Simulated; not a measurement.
# Ag2Cr2Se4GaSnCu2, PBE +U: a self-consistent calculation at fixed positions

Program: an electronic-structure code (development build), plane waves with its own PAW datasets. The cell is a stack of two films. It was generated, and needn't be a real material.

## Input

Lengths are in Å, energies in eV and positions fractional. Keys for the starting density, mixing and convergence are left out.

```yaml
crystal:
  lattice:
    - [3.878782, -0.034798, 0.070508]
    - [1.884425, 6.087103, -0.031323]
    - [0.191996, -0.114776, 10.485411]
  atoms:
    - { symbol: Ag, position: [0.024773, 0.534476, 0.203621] }
    - { symbol: Ag, position: [0.580746, 0.414436, 0.528213] }
    - { symbol: Cr, position: [0.23813, 0.052319, 0.148834] }
    - { symbol: Cr, position: [0.783654, 0.009426, 0.468836] }
    - { symbol: Se, position: [0.892089, 0.904615, 0.238308] }
    - { symbol: Se, position: [0.348424, 0.83239, 0.567477] }
    - { symbol: Se, position: [0.697393, 0.291987, 0.077397] }
    - { symbol: Se, position: [0.232957, 0.222165, 0.365075] }
    - { symbol: Ga, position: [0.508971, 0.491192, 0.838613] }
    - { symbol: Sn, position: [0.724049, 0.89139, 0.700807] }
    - { symbol: Cu, position: [0.05885, 0.351916, 0.764337] }
    - { symbol: Cu, position: [0.994883, 0.588413, 0.907172] }
kpoints:
  mp_grid: { grid: [5, 3, 2], shift: [0.0, 0.0, 0.0] }
magnetization:
  spin_polarized: false
scf:
  occupations: { method: fermi_dirac }
  lower_state_search: "off"
hamiltonian:
  pseudopotentials: { kind: paw }
  xc: pbe
  hubbard:
    projectors: all-electron-ortho-atomic
    sites:
      - { species: Cr, l: d, u: 7.63, j: 0.62 }
      - { species: Cu, l: d, u: 4.23, j: 0.62 }
basis:
  ecutwfc: 420
```

## Result

- Free energy: -66850.1505 eV per cell, -5570.8459 eV per atom (its zero depends on the PAW datasets)
- Energy extrapolated to zero smearing: -66850.0994 eV per cell
- Valence electrons: 195
- k-points at the start of the run: 16
- Spin: not polarised

Electrons near each atom are the smooth valence density's integral over a sphere (radii in Å: Ag 1.40, Cr 1.40, Se 1.40, Ga 1.40, Sn 1.40, Cu 1.40). The spheres may overlap, only waves up to 11 Å⁻¹ are summed, and the values aren't ionic charges.

| Atom | Electrons |
|---|---|
| Ag 1 | 18.23 |
| Ag 2 | 18.02 |
| Cr 3 | 13.71 |
| Cr 4 | 13.53 |
| Se 5 | 15.68 |
| Se 6 | 15.62 |
| Se 7 | 15.09 |
| Se 8 | 15.23 |
| Ga 9 | 12.66 |
| Sn 10 | 12.59 |
| Cu 11 | 18.87 |
| Cu 12 | 19.08 |

Eigenvalues of the Hubbard occupation matrices (for one spin):

- Cr 3 3d: 0.07 0.14 0.35 0.96 0.97
- Cr 4 3d: 0.08 0.20 0.30 0.96 0.98
- Cu 11 3d: 0.97 0.98 0.99 0.99 0.99
- Cu 12 3d: 0.97 0.98 0.98 0.99 0.99

Long-wave Fourier components of the smooth valence density, as its integral over the cell times exp(-iG·r), in electrons:

| h k l | d, Å | Re | Im |
|---|---|---|---|
| 0 0 1 | 10.478 | -7.69 | -3.71 |
| 0 1 0 | 6.103 | -17.2 | -15.4 |
| 0 1 -1 | 5.323 | -18.3 | 25.3 |
| 0 0 2 | 5.239 | -13.7 | -9.14 |
| 0 1 1 | 5.225 | -37.3 | -28.6 |
| 0 1 -2 | 4.018 | -4.97 | 19.3 |
| 0 1 2 | 3.934 | 7.32 | -26.0 |
| 1 0 0 | 3.713 | 23.5 | 6.50 |
| 1 1 0 | 3.676 | -13.7 | 9.47 |
| 1 0 1 | 3.546 | 21.2 | -13.0 |
| 1 1 1 | 3.499 | -2.45 | 2.33 |
| 0 0 3 | 3.493 | -45.2 | 7.25 |
| 1 0 -1 | 3.455 | 31.9 | 15.7 |
| 1 1 -1 | 3.439 | -23.3 | 3.71 |

This state isn't known to be the ground state.
